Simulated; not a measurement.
# ZrB6, r2SCAN: a self-consistent calculation at fixed positions

Program: an electronic-structure code (development build), plane waves with its own PAW datasets. The cell is a known structure type with other elements put in, at an estimated volume. It was generated, and needn't be a real material.

## Input

Lengths are in Å, energies in eV and positions fractional. Keys for the starting density, mixing and convergence are left out.

```yaml
crystal:
  lattice:
    - [3.904315, 0.0, 0.0]
    - [0.0, 3.904315, 0.0]
    - [0.0, 0.0, 3.904315]
  atoms:
    - { symbol: Zr, position: [0.5, 0.5, 0.5] }
    - { symbol: B, position: [0.0, 0.0, 0.293] }
    - { symbol: B, position: [0.0, 0.0, 0.707] }
    - { symbol: B, position: [0.293, 0.0, 0.0] }
    - { symbol: B, position: [0.707, 0.0, 0.0] }
    - { symbol: B, position: [0.0, 0.293, 0.0] }
    - { symbol: B, position: [0.0, 0.707, 0.0] }
kpoints:
  mp_grid: { grid: [5, 5, 5], shift: [0.5, 0.5, 0.5] }
magnetization:
  spin_polarized: false
scf:
  occupations: { method: fermi_dirac }
  lower_state_search: "off"
hamiltonian:
  pseudopotentials: { kind: paw }
  xc: r2scan
basis:
  ecutwfc: 500
```

## Result

- Free energy: -5133.8728 eV per cell, -733.4104 eV per atom (its zero depends on the PAW datasets)
- Energy extrapolated to zero smearing: -5133.8569 eV per cell
- Valence electrons: 30
- k-points at the start of the run: 10
- Spin: not polarised

Electrons near each atom are the smooth valence density's integral over a sphere (radii in Å: Zr 1.40, B 1.15). The spheres may overlap, only waves up to 11 Å⁻¹ are summed, and the values aren't ionic charges.

| Atom | Electrons |
|---|---|
| Zr 1 | 9.77 |
| B 2 | 4.18 |
| B 3 | 4.18 |
| B 4 | 4.18 |
| B 5 | 4.18 |
| B 6 | 4.18 |
| B 7 | 4.18 |

Long-wave Fourier components of the smooth valence density, as its integral over the cell times exp(-iG·r), in electrons:

| h k l | d, Å | Re | Im |
|---|---|---|---|
| 0 0 1 | 3.904 | -0.68 | 0.00 |
| 0 1 0 | 3.904 | -0.68 | 0.00 |
| 1 0 0 | 3.904 | -0.68 | 0.00 |
| 0 1 1 | 2.761 | 6.45 | 0.00 |
| 0 1 -1 | 2.761 | 6.45 | 0.00 |
| 1 0 1 | 2.761 | 6.45 | 0.00 |
| 1 0 -1 | 2.761 | 6.45 | 0.00 |
| 1 1 0 | 2.761 | 6.45 | 0.00 |
| 1 -1 0 | 2.761 | 6.45 | 0.00 |
| 1 1 1 | 2.254 | -5.27 | 0.00 |
| 1 1 -1 | 2.254 | -5.27 | 0.00 |
| 1 -1 1 | 2.254 | -5.27 | 0.00 |
| 1 -1 -1 | 2.254 | -5.27 | 0.00 |
| 0 0 2 | 1.952 | 4.38 | 0.00 |

This state isn't known to be the ground state.
